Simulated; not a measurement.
# Nb2Rh2, a composed functional: a self-consistent calculation at fixed positions

Program: an electronic-structure code (development build), plane waves with its own PAW datasets. The cell matches entry 1522782 of the Crystallography Open Database, at 0.989 times its volume per atom.

## Input

Lengths are in Å, energies in eV and positions fractional. Keys for the starting density, mixing and convergence are left out.

```yaml
crystal:
  lattice:
    - [4.49319213, 0.0, 0.0]
    - [0.0, 2.80251651, 0.0]
    - [0.0, 0.0, 4.79008154]
  atoms:
    - { symbol: Nb, position: [0.25, 0.0, 0.182] }
    - { symbol: Nb, position: [0.75, 0.0, 0.818] }
    - { symbol: Rh, position: [0.25, 0.5, 0.672] }
    - { symbol: Rh, position: [0.75, 0.5, 0.328] }
kpoints:
  mp_grid: { grid: [4, 6, 4], shift: [0.0, 0.5, 0.5] }
magnetization:
  spin_polarized: false
scf:
  occupations: { method: fermi_dirac }
  lower_state_search: "off"
hamiltonian:
  pseudopotentials: { kind: paw }
  xc:
    exchange: { pbe: { weight: 1.0, kappa: 1.138, mu: 0.2259 } }
    correlation: lda
basis:
  ecutwfc: 420
```

## Result

- Free energy: -22138.1037 eV per cell, -5534.5259 eV per atom (its zero depends on the PAW datasets)
- Energy extrapolated to zero smearing: -22138.0386 eV per cell
- Valence electrons: 60
- k-points at the start of the run: 18
- Spin: not polarised

Electrons near each atom are the smooth valence density's integral over a sphere (radii in Å: Nb 1.40, Rh 1.40). The spheres may overlap, only waves up to 11 Å⁻¹ are summed, and the values aren't ionic charges.

| Atom | Electrons |
|---|---|
| Nb 1 | 11.62 |
| Nb 2 | 11.62 |
| Rh 3 | 16.62 |
| Rh 4 | 16.62 |

Long-wave Fourier components of the smooth valence density, as its integral over the cell times exp(-iG·r), in electrons:

| h k l | d, Å | Re | Im |
|---|---|---|---|
| 0 0 1 | 4.790 | -5.03 | 0.00 |
| 1 0 1 | 3.277 | 6.71 | 0.00 |
| 1 0 -1 | 3.277 | -6.71 | 0.00 |
| 0 1 0 | 2.803 | -7.71 | 0.00 |
| 0 1 1 | 2.419 | 12.4 | 0.00 |
| 0 1 -1 | 2.419 | 12.4 | 0.00 |
| 0 0 2 | 2.395 | -16.3 | 0.00 |
| 2 0 0 | 2.247 | -25.0 | 0.00 |
| 1 1 1 | 2.130 | -20.5 | 0.00 |
| 1 1 -1 | 2.130 | 20.5 | 0.00 |
| 1 -1 1 | 2.130 | -20.5 | 0.00 |
| 1 -1 -1 | 2.130 | 20.5 | 0.00 |
| 1 0 2 | 2.114 | -18.2 | 0.00 |
| 1 0 -2 | 2.114 | 18.2 | 0.00 |

This state isn't known to be the ground state.
